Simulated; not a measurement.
# FeSc2C4, B3LYP5: a self-consistent calculation at fixed positions

Program: an electronic-structure code (development build), plane waves with its own PAW datasets. The cell is a crystal's, with a point defect. It was generated, and needn't be a real material.

## Input

Lengths are in Å, energies in eV and positions fractional. Keys for the starting density, mixing and convergence are left out.

```yaml
crystal:
  lattice:
    - [0.104024, 4.266467, -0.025735]
    - [3.255429, 0.079978, 0.032262]
    - [1.621809, 2.208743, -6.251827]
  atoms:
    - { symbol: Fe, position: [0.010007, 0.452195, 0.989283] }
    - { symbol: Sc, position: [0.495444, 0.9885, 0.00364] }
    - { symbol: Sc, position: [0.202342, 0.126569, 0.641519] }
    - { symbol: C, position: [0.471438, 0.661117, 0.760395] }
    - { symbol: C, position: [0.771613, 0.647181, 0.773288] }
    - { symbol: C, position: [0.56413, 0.39668, 0.247257] }
    - { symbol: C, position: [0.216012, 0.415133, 0.250676] }
kpoints:
  mp_grid: { grid: [3, 4, 2], shift: [0, 0, 0] }
magnetization:
  spin_polarized: false
scf:
  occupations: { method: fermi_dirac }
hamiltonian:
  pseudopotentials: { kind: paw }
  xc: b3lyp5
basis:
  ecutwfc: 420
```

## Result

The hybrid ran on the mesh above. Its free energy and density were then corrected to a 5×6×3 mesh, by adding the change that a BLYP run showed between the two meshes.

- Free energy: -9764.0610 eV per cell, -1394.8659 eV per atom (its zero depends on the PAW datasets)
- Valence electrons: 54
- k-points at the start of the run: 14
- Spin: not polarised

Electrons near each atom are the smooth valence density's integral over a sphere (radii in Å: Fe 1.40, Sc 1.40, C 1.06). The spheres may overlap, only waves up to 11 Å⁻¹ are summed, and the values aren't ionic charges.

| Atom | Electrons |
|---|---|
| Fe 1 | 16.25 |
| Sc 2 | 10.16 |
| Sc 3 | 9.81 |
| C 4 | 4.47 |
| C 5 | 4.42 |
| C 6 | 3.88 |
| C 7 | 3.87 |

Long-wave Fourier components of the smooth valence density, as its integral over the cell times exp(-iG·r), in electrons:

| h k l | d, Å | Re | Im |
|---|---|---|---|
| 0 0 1 | 6.254 | 19.0 | 7.98 |
| 1 0 1 | 4.050 | 5.45 | 6.38 |
| 1 0 0 | 4.019 | 3.10 | -7.70 |
| 0 1 0 | 3.163 | -6.92 | -6.16 |
| 0 1 1 | 3.132 | -10.8 | 4.26 |
| 0 0 2 | 3.127 | 6.96 | -3.97 |
| 1 0 2 | 2.999 | 1.87 | -0.06 |
| 1 0 -1 | 2.962 | 2.22 | 1.10 |
| 1 1 1 | 2.649 | -5.77 | -3.79 |
| 0 1 -1 | 2.589 | -4.84 | -3.15 |
| 0 1 2 | 2.540 | -3.86 | -8.61 |
| 1 -1 0 | 2.526 | -6.51 | 1.98 |
| 1 1 0 | 2.446 | -17.3 | -8.03 |
| 1 1 2 | 2.432 | -18.2 | -0.46 |

This state isn't known to be the ground state.
